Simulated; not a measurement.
# La2As2, a composed functional: a self-consistent calculation at fixed positions

Program: an electronic-structure code (development build), plane waves with its own PAW datasets. The cell is a known structure type with other elements put in, then strained and with its atoms displaced. It was generated, and needn't be a real material.

## Input

Lengths are in Å, energies in eV and positions fractional. Keys for the starting density, mixing and convergence are left out.

```yaml
crystal:
  lattice:
    - [5.183382, 0.129553, -0.006476]
    - [2.438642, -5.990217, -0.041731]
    - [0.005615, -0.028253, -4.225484]
  atoms:
    - { symbol: La, position: [0.090937, 0.725431, 0.744923] }
    - { symbol: La, position: [0.792993, 0.247173, 0.244472] }
    - { symbol: As, position: [0.434151, 0.082966, 0.787505] }
    - { symbol: As, position: [0.480488, 0.887922, 0.198] }
kpoints:
  mp_grid: { grid: [4, 3, 4], shift: [0.0, 0.0, 0.0] }
magnetization:
  spin_polarized: false
scf:
  occupations: { method: fermi_dirac }
  lower_state_search: "off"
hamiltonian:
  pseudopotentials: { kind: paw }
  xc: { exchange: { slater: 0.1, rpw86: 0.9 }, correlation: lyp }
basis:
  ecutwfc: 420
```

## Result

- Free energy: -22291.5904 eV per cell, -5572.8976 eV per atom (its zero depends on the PAW datasets)
- Energy extrapolated to zero smearing: -22291.5182 eV per cell
- Valence electrons: 52
- k-points at the start of the run: 26
- Spin: not polarised

Electrons near each atom are the smooth valence density's integral over a sphere (radii in Å: La 1.40, As 1.40). The spheres may overlap, only waves up to 11 Å⁻¹ are summed, and the values aren't ionic charges.

| Atom | Electrons |
|---|---|
| La 1 | 8.15 |
| La 2 | 8.17 |
| As 3 | 14.39 |
| As 4 | 14.38 |

Long-wave Fourier components of the smooth valence density, as its integral over the cell times exp(-iG·r), in electrons:

| h k l | d, Å | Re | Im |
|---|---|---|---|
| 0 1 0 | 6.049 | 20.8 | 1.91 |
| 1 0 0 | 4.850 | -16.3 | -3.64 |
| 1 1 0 | 4.676 | -11.4 | -3.26 |
| 0 0 1 | 4.225 | 6.77 | 0.30 |
| 0 1 1 | 3.485 | 7.30 | 1.19 |
| 0 1 -1 | 3.443 | 2.41 | 0.17 |
| 1 -1 0 | 3.262 | -22.4 | -4.80 |
| 1 0 -1 | 3.189 | -15.2 | -4.20 |
| 1 0 1 | 3.182 | 3.71 | 1.82 |
| 1 1 1 | 3.147 | -17.9 | -8.12 |
| 1 1 -1 | 3.123 | 8.62 | 3.40 |
| 1 2 0 | 3.107 | -13.7 | -7.17 |
| 0 2 0 | 3.024 | -1.10 | -0.13 |
| 1 -1 -1 | 2.593 | -18.7 | -2.87 |

This state isn't known to be the ground state.
